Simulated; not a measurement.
# Li4Ag2In2, PBE: a self-consistent calculation at fixed positions

Program: an electronic-structure code (development build), plane waves with its own PAW datasets. The cell is strained, with displaced atoms. It was generated, and needn't be a real material.

## Input

Lengths are in Å, energies in eV and positions fractional. Keys for the starting density, mixing and convergence are left out.

```yaml
crystal:
  lattice:
    - [-3.221353, -0.043612, 3.247063]
    - [3.170774, -0.04924, 3.196484]
    - [-0.005628, 6.241926, -0.092852]
  atoms:
    - { symbol: Li, position: [0.049115, 0.528941, 0.239485] }
    - { symbol: Li, position: [0.493683, 0.959754, 0.768892] }
    - { symbol: Ag, position: [0.031105, 0.521687, 0.735216] }
    - { symbol: Ag, position: [0.548178, 0.029539, 0.275563] }
    - { symbol: In, position: [0.962575, 0.940316, 0.000904] }
    - { symbol: In, position: [0.524224, 0.512206, 0.467345] }
    - { symbol: Li, position: [0.989912, 0.032292, 0.486089] }
    - { symbol: Li, position: [0.493061, 0.542655, 0.986943] }
kpoints:
  mp_grid: { grid: [4, 4, 3], shift: [0.0, 0.0, 0.0] }
magnetization:
  spin_polarized: false
scf:
  occupations: { method: fermi_dirac, width: 0.0149 }
  lower_state_search: "off"
hamiltonian:
  pseudopotentials: { kind: paw }
  xc: pbe
basis:
  ecutwfc: 420
```

## Result

- Free energy: -27196.2692 eV per cell, -3399.5336 eV per atom (its zero depends on the PAW datasets)
- Energy extrapolated to zero smearing: -27196.2682 eV per cell
- Valence electrons: 76
- k-points at the start of the run: 26
- Spin: not polarised

Electrons near each atom are the smooth valence density's integral over a sphere (radii in Å: Li 1.40, Ag 1.40, In 1.40). The spheres may overlap, only waves up to 11 Å⁻¹ are summed, and the values aren't ionic charges.

| Atom | Electrons |
|---|---|
| Li 1 | 2.94 |
| Li 2 | 2.83 |
| Ag 3 | 18.21 |
| Ag 4 | 18.32 |
| In 5 | 11.68 |
| In 6 | 11.71 |
| Li 7 | 2.91 |
| Li 8 | 2.84 |

Long-wave Fourier components of the smooth valence density, as the integral over the cell of the density times exp(-iG·r), in electrons:

| h k l | d, Å | Re | Im |
|---|---|---|---|
| 0 0 1 | 6.240 | -3.63 | -2.24 |
| 1 0 0 | 4.573 | 0.17 | 4.74 |
| 0 1 0 | 4.501 | -0.80 | 4.80 |
| 1 0 -1 | 3.723 | 7.12 | -24.9 |
| 0 1 -1 | 3.689 | 16.7 | 26.5 |
| 1 0 1 | 3.655 | 20.5 | 24.8 |
| 0 1 1 | 3.613 | 7.21 | -18.5 |
| 1 1 0 | 3.220 | -9.57 | 13.0 |
| 1 -1 0 | 3.196 | -10.5 | 2.39 |
| 0 0 2 | 3.120 | -10.0 | 5.58 |
| 1 1 -1 | 2.897 | -1.32 | 6.85 |
| 1 -1 1 | 2.847 | 3.20 | -2.29 |
| 1 -1 -1 | 2.842 | 2.36 | 1.01 |
| 1 1 1 | 2.828 | 4.20 | 1.81 |

This state isn't known to be the ground state.
